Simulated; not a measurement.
# DyCl2, PBE +U with spin-orbit coupling: a self-consistent calculation at fixed positions

Program: an electronic-structure code (development build), plane waves with its own PAW datasets. The cell is a known structure type with other elements put in, at an estimated volume. It was generated, and needn't be a real material.

## Input

Lengths are in Å, energies in eV and positions fractional. Keys for the starting density, mixing and convergence are left out.

```yaml
crystal:
  lattice:
    - [0.0, 3.38909415, 3.38909415]
    - [3.38909415, 0.0, 3.38909415]
    - [3.38909415, 3.38909415, 0.0]
  atoms:
    - { symbol: Dy, position: [0.0, 0.0, 0.0] }
    - { symbol: Cl, position: [0.25, 0.25, 0.25] }
    - { symbol: Cl, position: [0.75, 0.75, 0.75] }
kpoints:
  mp_grid: { grid: [5, 5, 5], shift: [0.0, 0.0, 0.0] }
magnetization:
  noncollinear: true
  spin_orbit: true
scf:
  occupations: { method: fermi_dirac }
hamiltonian:
  pseudopotentials: { kind: paw_fr }
  xc: pbe
  hubbard:
    projectors: all-electron-ortho-atomic
    sites: [{ species: Dy, l: f, u_eff: 2.03 }]
basis:
  ecutwfc: 420
```

## Result

- Free energy: -12779.9741 eV per cell, -4259.9914 eV per atom (its zero depends on the PAW datasets)
- Energy extrapolated to zero smearing: -12779.9728 eV per cell
- Valence electrons: 34
- k-points at the start of the run: 10
- Spin: spinor wavefunctions, with every site's spin moment under 0.01 μB

Electrons near each atom are the smooth valence density's integral over a sphere (radii in Å: Dy 1.40, Cl 1.28). The spheres may overlap, only waves up to 11 Å⁻¹ are summed, and the values aren't ionic charges.

| Atom | Electrons |
|---|---|
| Dy 1 | 17.88 |
| Cl 2 | 6.27 |
| Cl 3 | 6.27 |

Eigenvalues of the Hubbard occupation matrices (spin and orbital together):

- Dy 1 4f: 0.00 0.00 0.01 0.01 0.99 0.99 0.99 0.99 1.00 1.00 1.00 1.00 1.00 1.00

Long-wave Fourier components of the smooth valence density, as the integral over the cell of the density times exp(-iG·r), in electrons:

| h k l | d, Å | Re | Im |
|---|---|---|---|
| 0 0 1 | 3.913 | 14.9 | 0.00 |
| 0 1 0 | 3.913 | 14.9 | 0.00 |
| 1 0 0 | 3.913 | 14.9 | 0.00 |
| 1 1 1 | 3.913 | 14.9 | 0.00 |
| 0 1 1 | 3.389 | 5.52 | 0.00 |
| 1 0 1 | 3.389 | 5.52 | 0.00 |
| 1 1 0 | 3.389 | 5.52 | 0.00 |
| 0 1 -1 | 2.397 | 15.4 | 0.00 |
| 1 0 -1 | 2.397 | 15.4 | 0.00 |
| 1 1 2 | 2.397 | 15.4 | 0.00 |
| 1 2 1 | 2.397 | 15.4 | 0.00 |
| 1 -1 0 | 2.397 | 15.4 | 0.00 |
| 2 1 1 | 2.397 | 15.4 | 0.00 |
| 1 1 -1 | 2.044 | 9.06 | 0.00 |

A later search on this cell and these settings reached a lower state, so the state above isn't the ground state. An open f shell has many self-consistent states, and a run often ends in a higher one.
